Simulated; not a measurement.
# Bi2IO3Lu, PBE: a self-consistent calculation at fixed positions

Program: an electronic-structure code (development build), plane waves with its own PAW datasets. The cell is a crystal's, with a point defect. It was generated, and needn't be a real material.

## Input

Lengths are in Å, energies in eV and positions fractional. Keys for the starting density, mixing and convergence are left out.

```yaml
crystal:
  lattice:
    - [3.902533, -0.017149, -0.055861]
    - [-0.017149, 3.939221, -0.037175]
    - [-0.137716, -0.091648, 9.688792]
  atoms:
    - { symbol: Bi, position: [0.512863, 0.490776, 0.743424] }
    - { symbol: Bi, position: [0.547057, 0.455773, 0.255824] }
    - { symbol: I, position: [0.977092, 0.038545, 0.518165] }
    - { symbol: O, position: [0.551132, 0.953897, 0.856224] }
    - { symbol: O, position: [0.011453, 0.522427, 0.844249] }
    - { symbol: O, position: [0.532261, 0.975511, 0.152752] }
    - { symbol: Lu, position: [0.973568, 0.025073, 0.015199] }
kpoints:
  mp_grid: { grid: [5, 5, 2], shift: [0.5, 0.5, 0.5] }
magnetization:
  spin_polarized: true
scf:
  occupations: { method: methfessel_paxton, width: 0.0671 }
hamiltonian:
  pseudopotentials: { kind: paw }
  xc: pbe
total_charge: 1
basis:
  ecutwfc: 420
```

## Result

- Free energy: -48753.2181 eV per cell, -6964.7454 eV per atom (its zero depends on the PAW datasets)
- Energy extrapolated to zero smearing: -48753.2180 eV per cell
- Valence electrons: 89
- k-points at the start of the run: 25
- Spin: collinear, with every site's spin moment under 0.01 μB

Electrons near each atom are the smooth valence density's integral over a sphere (radii in Å: Bi 1.40, I 1.40, O 0.95, Lu 1.40). The spheres may overlap, only waves up to 11 Å⁻¹ are summed, and the values aren't ionic charges.

| Atom | Electrons |
|---|---|
| Bi 1 | 12.74 |
| Bi 2 | 12.64 |
| I 3 | 14.98 |
| O 4 | 5.66 |
| O 5 | 5.62 |
| O 6 | 5.68 |
| Lu 7 | 22.71 |

Long-wave Fourier components of the smooth valence density, as its integral over the cell times exp(-iG·r), in electrons:

| h k l | d, Å | Re | Im |
|---|---|---|---|
| 0 0 1 | 9.684 | 16.9 | 4.31 |
| 0 0 2 | 4.842 | 6.31 | -1.80 |
| 0 1 0 | 3.939 | 16.8 | -6.33 |
| 1 0 0 | 3.901 | 7.41 | 10.9 |
| 0 1 -1 | 3.673 | 14.2 | 6.85 |
| 1 0 -1 | 3.655 | 2.87 | -0.83 |
| 0 1 1 | 3.624 | 8.14 | -3.41 |
| 1 0 1 | 3.583 | 6.75 | 6.14 |
| 0 0 3 | 3.228 | -4.47 | 0.40 |
| 0 1 -2 | 3.084 | 43.9 | 6.36 |
| 1 0 -2 | 3.081 | 42.7 | 1.92 |
| 0 1 2 | 3.027 | 38.8 | -12.5 |
| 1 0 2 | 2.996 | 42.8 | -0.33 |
| 1 -1 0 | 2.784 | 25.6 | 7.60 |

This state isn't known to be the ground state.
